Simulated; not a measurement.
# S8Cu4Al4, a composed functional: a self-consistent calculation at fixed positions

Program: an electronic-structure code (development build), plane waves with its own PAW datasets. The cell is a slab in vacuum. It was generated, and needn't be a real material.

## Input

Lengths are in Å, energies in eV and positions fractional. Keys for the starting density, mixing and convergence are left out.

```yaml
crystal:
  lattice:
    - [6.513234, 0.0, 0.0]
    - [0.02992, -7.524093, 0.0]
    - [0.0, 0.0, 14.787649]
  atoms:
    - { symbol: S, position: [0.604451, 0.560791, 0.075893] }
    - { symbol: S, position: [0.277481, 0.054958, 0.285603] }
    - { symbol: S, position: [0.129147, 0.310384, 0.074785] }
    - { symbol: S, position: [0.768078, 0.794527, 0.28133] }
    - { symbol: S, position: [0.62713, 0.052955, 0.081914] }
    - { symbol: S, position: [0.272694, 0.542948, 0.285624] }
    - { symbol: S, position: [0.108503, 0.820692, 0.082414] }
    - { symbol: S, position: [0.771886, 0.313941, 0.286357] }
    - { symbol: Cu, position: [0.798766, 0.298851, 0.140532] }
    - { symbol: Cu, position: [0.439353, 0.799843, 0.333681] }
    - { symbol: Cu, position: [0.287867, 0.567789, 0.138674] }
    - { symbol: Cu, position: [0.922854, 0.052856, 0.335144] }
    - { symbol: Al, position: [0.76835, 0.801473, 0.132793] }
    - { symbol: Al, position: [0.443019, 0.293871, 0.338091] }
    - { symbol: Al, position: [0.28233, 0.060837, 0.124887] }
    - { symbol: Al, position: [0.930394, 0.540944, 0.339325] }
kpoints:
  mp_grid: { grid: [3, 3, 1], shift: [0.0, 0.5, 0.0] }
magnetization:
  spin_polarized: false
scf:
  occupations: { method: methfessel_paxton, width: 0.0863 }
  lower_state_search: "off"
hamiltonian:
  pseudopotentials: { kind: paw }
  xc:
    exchange: { pbe: { weight: 1.0, kappa: 0.79, mu: 0.2582 } }
    correlation: lda
basis:
  ecutwfc: 420
```

## Result

- Free energy: -36333.4490 eV per cell, -2270.8406 eV per atom (its zero depends on the PAW datasets)
- Energy extrapolated to zero smearing: -36333.4504 eV per cell
- Valence electrons: 136
- k-points at the start of the run: 5
- Spin: not polarised

Electrons near each atom are the smooth valence density's integral over a sphere (radii in Å: S 1.32, Cu 1.40, Al 1.40). The spheres may overlap, only waves up to 11 Å⁻¹ are summed, and the values aren't ionic charges.

| Atom | Electrons |
|---|---|
| S 1 | 5.38 |
| S 2 | 5.54 |
| S 3 | 5.39 |
| S 4 | 5.60 |
| S 5 | 5.47 |
| S 6 | 5.54 |
| S 7 | 5.47 |
| S 8 | 5.67 |
| Cu 9 | 18.64 |
| Cu 10 | 18.54 |
| Cu 11 | 18.73 |
| Cu 12 | 18.43 |
| Al 13 | 2.53 |
| Al 14 | 2.22 |
| Al 15 | 2.39 |
| Al 16 | 2.24 |

Long-wave Fourier components of the smooth valence density, as its integral over the cell times exp(-iG·r), in electrons:

| h k l | d, Å | Re | Im |
|---|---|---|---|
| 0 0 1 | 14.788 | 21.7 | -103 |
| 0 1 0 | 7.524 | 0.41 | 1.21 |
| 0 0 2 | 7.394 | -33.7 | -13.2 |
| 0 1 1 | 6.706 | -19.8 | -12.0 |
| 0 1 -1 | 6.706 | -23.7 | -7.76 |
| 1 0 0 | 6.513 | -0.28 | 1.40 |
| 1 0 1 | 5.961 | 2.30 | -1.07 |
| 1 0 -1 | 5.961 | -0.65 | -1.72 |
| 0 1 2 | 5.274 | -21.5 | 31.3 |
| 0 1 -2 | 5.274 | 10.2 | -37.9 |
| 1 1 0 | 4.934 | 38.0 | -10.2 |
| 0 0 3 | 4.929 | 17.6 | -23.1 |
| 1 -1 0 | 4.915 | -16.4 | 39.0 |
| 1 0 2 | 4.887 | -1.30 | -2.94 |

This state isn't known to be the ground state.
